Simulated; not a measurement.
# Sr2Mo2O8, r2SCAN: a self-consistent calculation at fixed positions

Program: an electronic-structure code (development build), plane waves with its own PAW datasets. The cell matches entry 2300460 of the Crystallography Open Database, at 1.040 times its volume per atom.

## Input

Lengths are in Å, energies in eV and positions fractional. Keys for the starting density, mixing and convergence are left out.

```yaml
crystal:
  lattice:
    - [0.0, 5.473168, 0.0]
    - [5.473168, 0.0, 0.0]
    - [2.736584, 2.736584, -6.099155]
  atoms:
    - { symbol: Sr, position: [0.875, 0.625, 0.75] }
    - { symbol: Sr, position: [0.125, 0.375, 0.25] }
    - { symbol: Mo, position: [0.375, 0.125, 0.75] }
    - { symbol: Mo, position: [0.625, 0.875, 0.25] }
    - { symbol: O, position: [0.15989, 0.2781, 0.9074] }
    - { symbol: O, position: [0.7781, 0.93271, 0.4074] }
    - { symbol: O, position: [0.43271, 0.8145, 0.9074] }
    - { symbol: O, position: [0.3145, 0.65989, 0.4074] }
    - { symbol: O, position: [0.84011, 0.7219, 0.0926] }
    - { symbol: O, position: [0.2219, 0.06729, 0.5926] }
    - { symbol: O, position: [0.56729, 0.1855, 0.0926] }
    - { symbol: O, position: [0.6855, 0.34011, 0.5926] }
kpoints:
  mp_grid: { grid: [4, 4, 3], shift: [0.0, 0.0, 0.5] }
magnetization:
  spin_polarized: false
scf:
  occupations: { method: gaussian, width: 0.0234 }
  lower_state_search: "off"
hamiltonian:
  pseudopotentials: { kind: paw }
  xc: r2scan
basis:
  ecutwfc: 500
```

## Result

- Free energy: -21606.4125 eV per cell, -1800.5344 eV per atom (its zero depends on the PAW datasets)
- Energy extrapolated to zero smearing: -21606.4125 eV per cell
- Valence electrons: 96
- k-points at the start of the run: 26
- Spin: not polarised

Electrons near each atom are the smooth valence density's integral over a sphere (radii in Å: Sr 1.40, Mo 1.40, O 0.95). The spheres may overlap, only waves up to 11 Å⁻¹ are summed, and the values aren't ionic charges.

| Atom | Electrons |
|---|---|
| Sr 1 | 7.97 |
| Sr 2 | 7.97 |
| Mo 3 | 14.51 |
| Mo 4 | 14.51 |
| O 5 | 5.79 |
| O 6 | 5.79 |
| O 7 | 5.79 |
| O 8 | 5.79 |
| O 9 | 5.79 |
| O 10 | 5.79 |
| O 11 | 5.79 |
| O 12 | 5.79 |

Long-wave Fourier components of the smooth valence density, as its integral over the cell times exp(-iG·r), in electrons:

| h k l | d, Å | Re | Im |
|---|---|---|---|
| 0 1 0 | 4.994 | 11.6 | 0.00 |
| 0 1 1 | 4.994 | 11.6 | 0.00 |
| 1 0 0 | 4.994 | -11.6 | 0.00 |
| 1 0 1 | 4.994 | 11.6 | 0.00 |
| 1 1 0 | 3.268 | -27.9 | 0.00 |
| 1 1 2 | 3.268 | 27.9 | 0.00 |
| 1 -1 1 | 3.268 | 27.9 | 0.00 |
| 1 -1 -1 | 3.268 | -27.9 | 0.00 |
| 0 1 2 | 3.264 | -12.4 | 0.00 |
| 0 1 -1 | 3.264 | -12.4 | 0.00 |
| 1 0 2 | 3.264 | 12.4 | 0.00 |
| 1 0 -1 | 3.264 | -12.4 | 0.00 |
| 0 0 2 | 3.050 | -10.2 | 0.00 |
| 0 2 1 | 2.737 | 3.00 | 0.00 |

This state isn't known to be the ground state.
